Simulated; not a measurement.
# Zr2N2, PBE: a self-consistent calculation at fixed positions

Program: an electronic-structure code (development build), plane waves with its own PAW datasets. The cell is disordered. It was generated, and needn't be a real material.

## Input

Lengths are in Å, energies in eV and positions fractional. Keys for the starting density, mixing and convergence are left out.

```yaml
crystal:
  lattice:
    - [3.217882, -0.067442, 0.007988]
    - [0.179188, 4.250591, 0.206558]
    - [0.634597, 0.18162, 3.732411]
  atoms:
    - { symbol: Zr, position: [0.33196, 0.580552, 0.713855] }
    - { symbol: Zr, position: [0.981126, 0.978818, 0.210168] }
    - { symbol: "N", position: [0.441949, 0.269727, 0.304129] }
    - { symbol: "N", position: [0.631528, 0.587932, 0.161682] }
kpoints:
  mp_grid: { grid: [6, 4, 5], shift: [0.5, 0.0, 0.0] }
magnetization:
  spin_polarized: false
scf:
  occupations: { method: fermi_dirac }
  lower_state_search: "off"
hamiltonian:
  pseudopotentials: { kind: paw }
  xc: pbe
basis:
  ecutwfc: 420
```

## Result

- Free energy: -9135.7938 eV per cell, -2283.9485 eV per atom (its zero depends on the PAW datasets)
- Energy extrapolated to zero smearing: -9135.7560 eV per cell
- Valence electrons: 34
- k-points at the start of the run: 60
- Spin: not polarised

Electrons near each atom are the smooth valence density's integral over a sphere (radii in Å: Zr 1.40, N 1.02). The spheres may overlap, only waves up to 11 Å⁻¹ are summed, and the values aren't ionic charges.

| Atom | Electrons |
|---|---|
| Zr 1 | 10.62 |
| Zr 2 | 10.70 |
| N 3 | 5.20 |
| N 4 | 5.22 |

Long-wave Fourier components of the smooth valence density, as its integral over the cell times exp(-iG·r), in electrons:

| h k l | d, Å | Re | Im |
|---|---|---|---|
| 0 1 0 | 4.237 | -2.91 | 3.18 |
| 0 0 1 | 3.717 | 0.84 | -6.79 |
| 1 0 0 | 3.172 | -2.41 | -3.43 |
| 0 1 1 | 2.945 | -2.42 | -6.25 |
| 0 1 -1 | 2.665 | 4.29 | 8.29 |
| 1 0 1 | 2.642 | 7.41 | -0.33 |
| 1 1 0 | 2.544 | 8.45 | 3.73 |
| 1 -1 0 | 2.534 | 9.07 | 1.44 |
| 1 1 1 | 2.321 | -0.25 | -2.63 |
| 1 0 -1 | 2.235 | -3.21 | 4.25 |
| 1 -1 1 | 2.170 | -4.44 | -6.96 |
| 0 2 0 | 2.118 | 3.90 | -3.79 |
| 1 -1 -1 | 2.026 | 6.96 | 5.34 |
| 1 1 -1 | 1.931 | 1.20 | -1.89 |

This state isn't known to be the ground state.
